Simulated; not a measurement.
# Pr4Pt4Se4, r2SCAN: a self-consistent calculation at fixed positions

Program: an electronic-structure code (development build), plane waves with its own PAW datasets. The cell is a known structure type with other elements put in, at an estimated volume. It was generated, and needn't be a real material.

## Input

Lengths are in Å, energies in eV and positions fractional. Keys for the starting density, mixing and convergence are left out.

```yaml
crystal:
  lattice:
    - [6.529669, 0.0, 0.0]
    - [0.0, 6.591546, 0.0]
    - [0.0, 0.0, 6.504701]
  atoms:
    - { symbol: Pr, position: [0.3833, 0.1364, 0.6168] }
    - { symbol: Pr, position: [0.6167, 0.8636, 0.1168] }
    - { symbol: Pr, position: [0.1167, 0.1364, 0.1168] }
    - { symbol: Pr, position: [0.8833, 0.8636, 0.6168] }
    - { symbol: Pt, position: [0.0086, 0.742, 0.0] }
    - { symbol: Pt, position: [0.9914, 0.258, 0.5] }
    - { symbol: Pt, position: [0.4914, 0.742, 0.5] }
    - { symbol: Pt, position: [0.5086, 0.258, 0.0] }
    - { symbol: Se, position: [0.6198, 0.3759, 0.382] }
    - { symbol: Se, position: [0.3802, 0.6241, 0.882] }
    - { symbol: Se, position: [0.8802, 0.3759, 0.882] }
    - { symbol: Se, position: [0.1198, 0.6241, 0.382] }
kpoints:
  mp_grid: { grid: [3, 3, 3], shift: [0.5, 0.5, 0.5] }
magnetization:
  spin_polarized: false
scf:
  occupations: { method: fermi_dirac }
  lower_state_search: standard
hamiltonian:
  pseudopotentials: { kind: paw }
  xc: r2scan
basis:
  ecutwfc: 500
```

## Result

- Free energy: -99860.1928 eV per cell, -8321.6827 eV per atom (its zero depends on the PAW datasets)
- Energy extrapolated to zero smearing: -99859.6246 eV per cell
- Valence electrons: 188
- k-points at the start of the run: 8
- Spin: not polarised

Electrons near each atom are the smooth valence density's integral over a sphere (radii in Å: Pr 1.40, Pt 1.40, Se 1.40). The spheres may overlap, only waves up to 11 Å⁻¹ are summed, and the values aren't ionic charges.

| Atom | Electrons |
|---|---|
| Pr 1 | 10.58 |
| Pr 2 | 10.58 |
| Pr 3 | 10.58 |
| Pr 4 | 10.58 |
| Pt 5 | 17.15 |
| Pt 6 | 17.15 |
| Pt 7 | 17.15 |
| Pt 8 | 17.15 |
| Se 9 | 15.12 |
| Se 10 | 15.12 |
| Se 11 | 15.12 |
| Se 12 | 15.12 |

Long-wave Fourier components of the smooth valence density, as its integral over the cell times exp(-iG·r), in electrons:

| h k l | d, Å | Re | Im |
|---|---|---|---|
| 0 1 0 | 6.591 | -17.0 | 0.00 |
| 1 1 0 | 4.639 | 11.0 | 0.00 |
| 1 -1 0 | 4.639 | -11.0 | 0.00 |
| 1 1 1 | 3.777 | 6.02 | 20.9 |
| 1 1 -1 | 3.777 | -6.02 | 20.9 |
| 1 -1 1 | 3.777 | -6.02 | -20.9 |
| 1 -1 -1 | 3.777 | 6.02 | -20.9 |
| 0 2 0 | 3.296 | -50.5 | 0.00 |
| 2 0 0 | 3.265 | 52.7 | 0.00 |
| 0 0 2 | 3.252 | 53.7 | 21.1 |
| 1 2 0 | 2.942 | -44.0 | 0.00 |
| 1 -2 0 | 2.942 | 44.0 | 0.00 |
| 2 1 0 | 2.926 | -2.11 | 0.00 |
| 2 -1 0 | 2.926 | -2.11 | 0.00 |

This state isn't known to be the ground state.
